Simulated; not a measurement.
# TmK3O8V2, a composed functional +U: a self-consistent calculation at fixed positions

Program: an electronic-structure code (development build), plane waves with its own PAW datasets. The cell is strained, with displaced atoms. It was generated, and needn't be a real material.

## Input

Lengths are in Å, energies in eV and positions fractional. Keys for the starting density, mixing and convergence are left out.

```yaml
crystal:
  lattice:
    - [6.01836329, 0.03288973, -0.0145304]
    - [-2.9806983, 5.26201128, 0.04572079]
    - [-0.01879061, 0.05742383, 7.67408956]
  atoms:
    - { symbol: Tm, position: [0.98465404, 0.99980926, 0.51326053] }
    - { symbol: K, position: [0.66056933, 0.34531242, 0.69442902] }
    - { symbol: K, position: [0.33677733, 0.67550914, 0.29322369] }
    - { symbol: O, position: [0.68457518, 0.32353685, 0.03253692] }
    - { symbol: O, position: [0.32282078, 0.65860161, 0.95012728] }
    - { symbol: O, position: [0.1716584, 0.81038303, 0.66259538] }
    - { symbol: O, position: [0.17960165, 0.37308378, 0.69120983] }
    - { symbol: O, position: [0.66228888, 0.82660098, 0.67563973] }
    - { symbol: O, position: [0.82417506, 0.18745951, 0.33460467] }
    - { symbol: O, position: [0.34009675, 0.16823114, 0.30805604] }
    - { symbol: O, position: [0.84214997, 0.65686516, 0.33404637] }
    - { symbol: V, position: [0.64392851, 0.31039827, 0.24974945] }
    - { symbol: V, position: [0.34545631, 0.67497516, 0.7564331] }
    - { symbol: K, position: [0.00110107, 0.00409927, 0.99623559] }
kpoints:
  mp_grid: { grid: [4, 4, 3], shift: [0.5, 0.5, 0.0] }
magnetization:
  spin_polarized: false
scf:
  occupations: { method: gaussian, width: 0.2409 }
hamiltonian:
  pseudopotentials: { kind: paw }
  xc: { exchange: rpw86, correlation: lyp }
  hubbard:
    projectors: all-electron-ortho-atomic
    sites: [{ species: Tm, l: f, u_eff: 3.52 }]
basis:
  ecutwfc: 420
```

## Result

- Free energy: -28116.6627 eV per cell, -2008.3331 eV per atom (its zero depends on the PAW datasets)
- Energy extrapolated to zero smearing: -28116.6553 eV per cell
- Valence electrons: 124
- k-points at the start of the run: 24
- Spin: not polarised

Electrons near each atom are the smooth valence density's integral over a sphere (radii in Å: Tm 1.40, K 1.40, O 0.95, V 1.40). The spheres may overlap, only waves up to 11 Å⁻¹ are summed, and the values aren't ionic charges.

| Atom | Electrons |
|---|---|
| Tm 1 | 20.85 |
| K 2 | 7.86 |
| K 3 | 7.83 |
| O 4 | 5.66 |
| O 5 | 5.94 |
| O 6 | 5.71 |
| O 7 | 5.74 |
| O 8 | 5.76 |
| O 9 | 5.73 |
| O 10 | 5.75 |
| O 11 | 5.59 |
| V 12 | 14.56 |
| V 13 | 15.60 |
| K 14 | 7.79 |

Eigenvalues of the Hubbard occupation matrices (for one spin):

- Tm 1 4f: 0.10 1.00 1.00 1.00 1.00 1.00 1.00

Long-wave Fourier components of the smooth valence density, as its integral over the cell times exp(-iG·r), in electrons:

| h k l | d, Å | Re | Im |
|---|---|---|---|
| 0 0 1 | 7.673 | -22.0 | 2.49 |
| 0 1 0 | 5.278 | 7.59 | 0.45 |
| 1 0 0 | 5.253 | 6.49 | 1.27 |
| 1 -1 0 | 5.204 | 5.38 | 2.01 |
| 0 1 1 | 4.379 | -36.0 | -2.93 |
| 1 0 1 | 4.341 | -0.71 | -1.44 |
| 1 -1 -1 | 4.330 | 2.86 | -2.72 |
| 1 0 -1 | 4.328 | -32.9 | -4.95 |
| 0 1 -1 | 4.319 | 3.08 | -0.14 |
| 1 -1 1 | 4.284 | -35.7 | 2.67 |
| 0 0 2 | 3.837 | -14.5 | -1.53 |
| 0 1 2 | 3.125 | 25.5 | -2.83 |
| 1 -1 -2 | 3.105 | 29.0 | 3.73 |
| 1 0 2 | 3.103 | 32.6 | 2.59 |

This state isn't known to be the ground state.
